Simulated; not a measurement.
# LiInAg2, ωPBEh: a self-consistent calculation at fixed positions

Program: an electronic-structure code (development build), plane waves with its own PAW datasets. The cell is a known structure type with other elements put in, at an estimated volume. It was generated, and needn't be a real material.

## Input

Lengths are in Å, energies in eV and positions fractional. Keys for the starting density, mixing and convergence are left out.

```yaml
crystal:
  lattice:
    - [0.0, 3.367106, 3.367106]
    - [3.367106, 0.0, 3.367106]
    - [3.367106, 3.367106, 0.0]
  atoms:
    - { symbol: Li, position: [0.75, 0.75, 0.75] }
    - { symbol: In, position: [0.25, 0.25, 0.25] }
    - { symbol: Ag, position: [0.5, 0.5, 0.5] }
    - { symbol: Ag, position: [0.0, 0.0, 0.0] }
kpoints:
  mp_grid: { grid: [3, 3, 3], shift: [0, 0, 0] }
magnetization:
  spin_polarized: false
scf:
  occupations: { method: fermi_dirac }
hamiltonian:
  pseudopotentials: { kind: paw }
  xc: wpbeh
basis:
  ecutwfc: 420
```

## Result

The hybrid ran on the mesh above. Its free energy and density were then corrected to a 5×5×5 mesh, by adding the change that a PBE run showed between the two meshes.

- Free energy: -20987.1022 eV per cell, -5246.7756 eV per atom (its zero depends on the PAW datasets)
- Valence electrons: 54
- k-points at the start of the run: 4
- Spin: not polarised

Electrons near each atom are the smooth valence density's integral over a sphere (radii in Å: Li 1.40, In 1.40, Ag 1.40). The spheres may overlap, only waves up to 11 Å⁻¹ are summed, and the values aren't ionic charges.

| Atom | Electrons |
|---|---|
| Li 1 | 2.63 |
| In 2 | 11.46 |
| Ag 3 | 18.05 |
| Ag 4 | 18.05 |

Long-wave Fourier components of the smooth valence density, as its integral over the cell times exp(-iG·r), in electrons:

| h k l | d, Å | Re | Im |
|---|---|---|---|
| 0 0 1 | 3.888 | 0.00 | -7.03 |
| 0 1 0 | 3.888 | 0.00 | -7.03 |
| 1 0 0 | 3.888 | 0.00 | -7.03 |
| 1 1 1 | 3.888 | 0.00 | 7.03 |
| 0 1 1 | 3.367 | 17.1 | 0.00 |
| 1 0 1 | 3.367 | 17.1 | 0.00 |
| 1 1 0 | 3.367 | 17.1 | 0.00 |
| 0 1 -1 | 2.381 | 28.2 | 0.00 |
| 1 0 -1 | 2.381 | 28.2 | 0.00 |
| 1 2 1 | 2.381 | 28.2 | 0.00 |
| 1 -1 0 | 2.381 | 28.2 | 0.00 |
| 2 1 1 | 2.381 | 28.2 | 0.00 |
| 1 1 2 | 2.381 | 28.2 | 0.00 |
| 0 1 2 | 2.030 | 0.00 | 3.35 |

This state isn't known to be the ground state.
